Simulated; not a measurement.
# Cs2FeF6Sr, a composed functional: a self-consistent calculation at fixed positions

Program: an electronic-structure code (development build), plane waves with its own PAW datasets. The cell is a known structure type with other elements put in, at an estimated volume. It was generated, and needn't be a real material.

## Input

Lengths are in Å, energies in eV and positions fractional. Keys for the starting density, mixing and convergence are left out.

```yaml
crystal:
  lattice:
    - [0.0, 4.519737, 4.519737]
    - [4.519737, 0.0, 4.519737]
    - [4.519737, 4.519737, 0.0]
  atoms:
    - { symbol: Cs, position: [0.25, 0.25, 0.25] }
    - { symbol: Cs, position: [0.75, 0.75, 0.75] }
    - { symbol: Fe, position: [0.0, 0.0, 0.0] }
    - { symbol: F, position: [0.7769, 0.2231, 0.2231] }
    - { symbol: F, position: [0.2231, 0.7769, 0.2231] }
    - { symbol: F, position: [0.2231, 0.7769, 0.7769] }
    - { symbol: F, position: [0.7769, 0.2231, 0.7769] }
    - { symbol: F, position: [0.2231, 0.2231, 0.7769] }
    - { symbol: F, position: [0.7769, 0.7769, 0.2231] }
    - { symbol: Sr, position: [0.5, 0.5, 0.5] }
kpoints:
  mp_grid: { grid: [4, 4, 4], shift: [0.0, 0.0, 0.0] }
magnetization:
  spin_polarized: false
scf:
  occupations: { method: fermi_dirac, width: 0.1222 }
  lower_state_search: "off"
hamiltonian:
  pseudopotentials: { kind: paw }
  xc: { exchange: r2scan, correlation: pbesol }
basis:
  ecutwfc: 500
```

## Result

- Free energy: -24324.5739 eV per cell, -2432.4574 eV per atom (its zero depends on the PAW datasets)
- Energy extrapolated to zero smearing: -24324.5739 eV per cell
- Valence electrons: 86
- k-points at the start of the run: 8
- Spin: not polarised

Electrons near each atom are the smooth valence density's integral over a sphere (radii in Å: Cs 1.40, Fe 1.40, F 0.96, Sr 1.40). The spheres may overlap, only waves up to 11 Å⁻¹ are summed, and the values aren't ionic charges.

| Atom | Electrons |
|---|---|
| Cs 1 | 6.69 |
| Cs 2 | 6.69 |
| Fe 3 | 15.78 |
| F 4 | 6.75 |
| F 5 | 6.75 |
| F 6 | 6.75 |
| F 7 | 6.75 |
| F 8 | 6.75 |
| F 9 | 6.75 |
| Sr 10 | 8.02 |

Long-wave Fourier components of the smooth valence density, as its integral over the cell times exp(-iG·r), in electrons:

| h k l | d, Å | Re | Im |
|---|---|---|---|
| 0 1 0 | 5.219 | 13.4 | 0.00 |
| 1 0 0 | 5.219 | 13.4 | 0.00 |
| 1 1 1 | 5.219 | 13.4 | 0.00 |
| 0 0 1 | 5.219 | 13.4 | 0.00 |
| 0 1 1 | 4.520 | 23.0 | 0.00 |
| 1 0 1 | 4.520 | 23.0 | 0.00 |
| 1 1 0 | 4.520 | 23.0 | 0.00 |
| 1 -1 0 | 3.196 | 13.2 | 0.00 |
| 1 2 1 | 3.196 | 13.2 | 0.00 |
| 2 1 1 | 3.196 | 13.2 | 0.00 |
| 0 1 -1 | 3.196 | 13.2 | 0.00 |
| 1 0 -1 | 3.196 | 13.2 | 0.00 |
| 1 1 2 | 3.196 | 13.2 | 0.00 |
| 0 2 1 | 2.725 | 5.02 | 0.00 |

This state isn't known to be the ground state.
